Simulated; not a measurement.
# Tl2Zn4, a composed functional: a self-consistent calculation at fixed positions

Program: an electronic-structure code (development build), plane waves with its own PAW datasets. The cell is a known structure type with other elements put in, at an estimated volume. It was generated, and needn't be a real material.

## Input

Lengths are in Å, energies in eV and positions fractional. Keys for the starting density, mixing and convergence are left out.

```yaml
crystal:
  lattice:
    - [5.756278, 0.0, 0.0]
    - [0.0, 6.016743, 0.0]
    - [0.0, 0.0, 3.794108]
  atoms:
    - { symbol: Tl, position: [0.0, 0.0, 0.0] }
    - { symbol: Tl, position: [0.5, 0.5, 0.5] }
    - { symbol: Zn, position: [0.2636, 0.3417, 0.0] }
    - { symbol: Zn, position: [0.7364, 0.6583, 0.0] }
    - { symbol: Zn, position: [0.7636, 0.1583, 0.5] }
    - { symbol: Zn, position: [0.2364, 0.8417, 0.5] }
kpoints:
  mp_grid: { grid: [3, 3, 5], shift: [0.0, 0.5, 0.0] }
magnetization:
  spin_polarized: false
scf:
  occupations: { method: fermi_dirac }
  lower_state_search: "off"
hamiltonian:
  pseudopotentials: { kind: paw }
  xc: { exchange: r2scan, correlation: pbesol }
basis:
  ecutwfc: 500
```

## Result

- Free energy: -36264.4380 eV per cell, -6044.0730 eV per atom (its zero depends on the PAW datasets)
- Energy extrapolated to zero smearing: -36264.3988 eV per cell
- Valence electrons: 74
- k-points at the start of the run: 12
- Spin: not polarised

Electrons near each atom are the smooth valence density's integral over a sphere (radii in Å: Tl 1.40, Zn 1.40). The spheres may overlap, only waves up to 11 Å⁻¹ are summed, and the values aren't ionic charges.

| Atom | Electrons |
|---|---|
| Tl 1 | 11.74 |
| Tl 2 | 11.74 |
| Zn 3 | 11.26 |
| Zn 4 | 11.26 |
| Zn 5 | 11.26 |
| Zn 6 | 11.26 |

Long-wave Fourier components of the smooth valence density, as its integral over the cell times exp(-iG·r), in electrons:

| h k l | d, Å | Re | Im |
|---|---|---|---|
| 1 1 0 | 4.159 | 20.1 | 0.00 |
| 1 -1 0 | 4.159 | 20.1 | 0.00 |
| 0 1 1 | 3.209 | -4.09 | 0.00 |
| 0 1 -1 | 3.209 | -4.09 | 0.00 |
| 1 0 1 | 3.168 | 11.6 | 0.00 |
| 1 0 -1 | 3.168 | 11.6 | 0.00 |
| 0 2 0 | 3.008 | 0.06 | 0.00 |
| 2 0 0 | 2.878 | -19.4 | 0.00 |
| 1 1 1 | 2.803 | -27.0 | 0.00 |
| 1 1 -1 | 2.803 | -27.0 | 0.00 |
| 1 -1 1 | 2.803 | 27.0 | 0.00 |
| 1 -1 -1 | 2.803 | 27.0 | 0.00 |
| 1 2 0 | 2.666 | 28.6 | 0.00 |
| 1 -2 0 | 2.666 | -28.6 | 0.00 |

This state isn't known to be the ground state.
